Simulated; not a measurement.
# Pd3YbBRhHg2, PBE: a self-consistent calculation at fixed positions

Program: an electronic-structure code (development build), plane waves with its own PAW datasets. The cell is a stack of two films. It was generated, and needn't be a real material.

## Input

Lengths are in Å, energies in eV and positions fractional. Keys for the starting density, mixing and convergence are left out.

```yaml
crystal:
  lattice:
    - [4.446946, -0.044264, -0.029045]
    - [-0.044264, 4.304327, -0.035461]
    - [-0.049045, -0.05988, 7.375545]
  atoms:
    - { symbol: Pd, position: [0.287232, 0.364217, 0.385865] }
    - { symbol: Pd, position: [0.3007, 0.878036, 0.129782] }
    - { symbol: Pd, position: [0.796782, 0.876164, 0.38425] }
    - { symbol: Yb, position: [0.796629, 0.386664, 0.123161] }
    - { symbol: B, position: [0.298243, 0.863683, 0.366632] }
    - { symbol: Rh, position: [0.269647, 0.373531, 0.849055] }
    - { symbol: Hg, position: [0.269036, 0.875438, 0.632862] }
    - { symbol: Hg, position: [0.760989, 0.378855, 0.624329] }
kpoints:
  mp_grid: { grid: [4, 4, 3], shift: [0.5, 0.5, 0.0] }
magnetization:
  spin_polarized: false
scf:
  occupations: { method: fermi_dirac }
  lower_state_search: "off"
hamiltonian:
  pseudopotentials: { kind: paw }
  xc: pbe
basis:
  ecutwfc: 420
```

## Result

- Free energy: -68899.0235 eV per cell, -8612.3779 eV per atom (its zero depends on the PAW datasets)
- Energy extrapolated to zero smearing: -68898.8992 eV per cell
- Valence electrons: 138
- k-points at the start of the run: 24
- Spin: not polarised

Electrons near each atom are the smooth valence density's integral over a sphere (radii in Å: Pd 1.40, Yb 1.40, B 1.15, Rh 1.40, Hg 1.40). The spheres may overlap, only waves up to 11 Å⁻¹ are summed, and the values aren't ionic charges.

| Atom | Electrons |
|---|---|
| Pd 1 | 17.54 |
| Pd 2 | 17.62 |
| Pd 3 | 17.51 |
| Yb 4 | 22.06 |
| B 5 | 3.88 |
| Rh 6 | 16.16 |
| Hg 7 | 18.94 |
| Hg 8 | 18.69 |

Long-wave Fourier components of the smooth valence density, as its integral over the cell times exp(-iG·r), in electrons:

| h k l | d, Å | Re | Im |
|---|---|---|---|
| 0 0 1 | 7.374 | -15.6 | -12.3 |
| 1 0 0 | 4.446 | -1.14 | -10.7 |
| 0 1 0 | 4.303 | -11.9 | -11.3 |
| 1 0 -1 | 3.830 | -12.1 | -0.14 |
| 1 0 1 | 3.785 | 12.5 | -5.35 |
| 0 1 -1 | 3.744 | -14.9 | -1.80 |
| 0 1 1 | 3.690 | -3.36 | -13.0 |
| 0 0 2 | 3.687 | -2.66 | -20.3 |
| 1 -1 0 | 3.124 | -15.7 | -13.8 |
| 1 1 0 | 3.061 | 9.31 | -18.1 |
| 1 -1 1 | 2.879 | -10.2 | -4.98 |
| 1 -1 -1 | 2.874 | -16.0 | -0.77 |
| 1 0 -2 | 2.857 | -14.8 | 6.84 |
| 1 1 -1 | 2.848 | 1.02 | -18.0 |

This state isn't known to be the ground state.
